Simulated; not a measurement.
# Ba3Bi3Na3, PBEsol with spin-orbit coupling: a self-consistent calculation at fixed positions

Program: an electronic-structure code (development build), plane waves with its own PAW datasets. The cell is strained, with displaced atoms. It was generated, and needn't be a real material.

## Input

Lengths are in Å, energies in eV and positions fractional. Keys for the starting density, mixing and convergence are left out.

```yaml
crystal:
  lattice:
    - [4.32813, 7.430933, -0.028586]
    - [-4.437154, 7.493878, 0.033606]
    - [-0.036855, 0.001718, 5.162223]
  atoms:
    - { symbol: Ba, position: [0.410478, 0.579471, 0.969435] }
    - { symbol: Ba, position: [0.597629, 0.977203, 0.982852] }
    - { symbol: Ba, position: [0.98786, 0.405587, 0.989392] }
    - { symbol: Bi, position: [0.976236, 0.015854, 0.981808] }
    - { symbol: Na, position: [0.216264, 0.022818, 0.511291] }
    - { symbol: Na, position: [0.025711, 0.730802, 0.513625] }
    - { symbol: Na, position: [0.748774, 0.236499, 0.550543] }
    - { symbol: Bi, position: [0.656753, 0.686674, 0.486312] }
    - { symbol: Bi, position: [0.303181, 0.363349, 0.445247] }
kpoints:
  mp_grid: { grid: [3, 3, 4], shift: [0.0, 0.5, 0.0] }
magnetization:
  noncollinear: true
  spin_orbit: true
scf:
  occupations: { method: fermi_dirac, width: 0.0271 }
hamiltonian:
  pseudopotentials: { kind: paw_fr }
  xc: pbesol
basis:
  ecutwfc: 420
```

## Result

- Free energy: -58884.7657 eV per cell, -6542.7517 eV per atom (its zero depends on the PAW datasets)
- Energy extrapolated to zero smearing: -58884.7657 eV per cell
- Valence electrons: 102
- k-points at the start of the run: 19
- Spin: spinor wavefunctions, with every site's spin moment under 0.01 μB

Electrons near each atom are the smooth valence density's integral over a sphere (radii in Å: Ba 1.40, Bi 1.40, Na 1.40). The spheres may overlap, only waves up to 11 Å⁻¹ are summed, and the values aren't ionic charges.

| Atom | Electrons |
|---|---|
| Ba 1 | 7.34 |
| Ba 2 | 7.35 |
| Ba 3 | 7.35 |
| Bi 4 | 13.00 |
| Na 5 | 8.25 |
| Na 6 | 8.29 |
| Na 7 | 8.28 |
| Bi 8 | 12.99 |
| Bi 9 | 13.00 |

Long-wave Fourier components of the smooth valence density, as the integral over the cell of the density times exp(-iG·r), in electrons:

| h k l | d, Å | Re | Im |
|---|---|---|---|
| 0 1 0 | 7.605 | 1.52 | 0.17 |
| 1 0 0 | 7.510 | 6.02 | 0.31 |
| 1 1 0 | 7.462 | 2.98 | 1.06 |
| 0 0 1 | 5.162 | -15.0 | 2.34 |
| 1 -1 0 | 4.382 | 18.5 | 6.84 |
| 1 2 0 | 4.353 | 17.1 | -10.6 |
| 2 1 0 | 4.300 | 19.8 | 4.93 |
| 0 1 1 | 4.296 | 10.2 | 1.73 |
| 1 0 -1 | 4.278 | 11.9 | 1.67 |
| 0 1 -1 | 4.246 | 10.9 | -6.23 |
| 1 1 1 | 4.246 | 11.9 | 5.62 |
| 1 1 -1 | 4.244 | 8.14 | -6.75 |
| 1 0 1 | 4.230 | 3.06 | 6.95 |
| 0 2 0 | 3.803 | 3.28 | -2.42 |

This state isn't known to be the ground state.
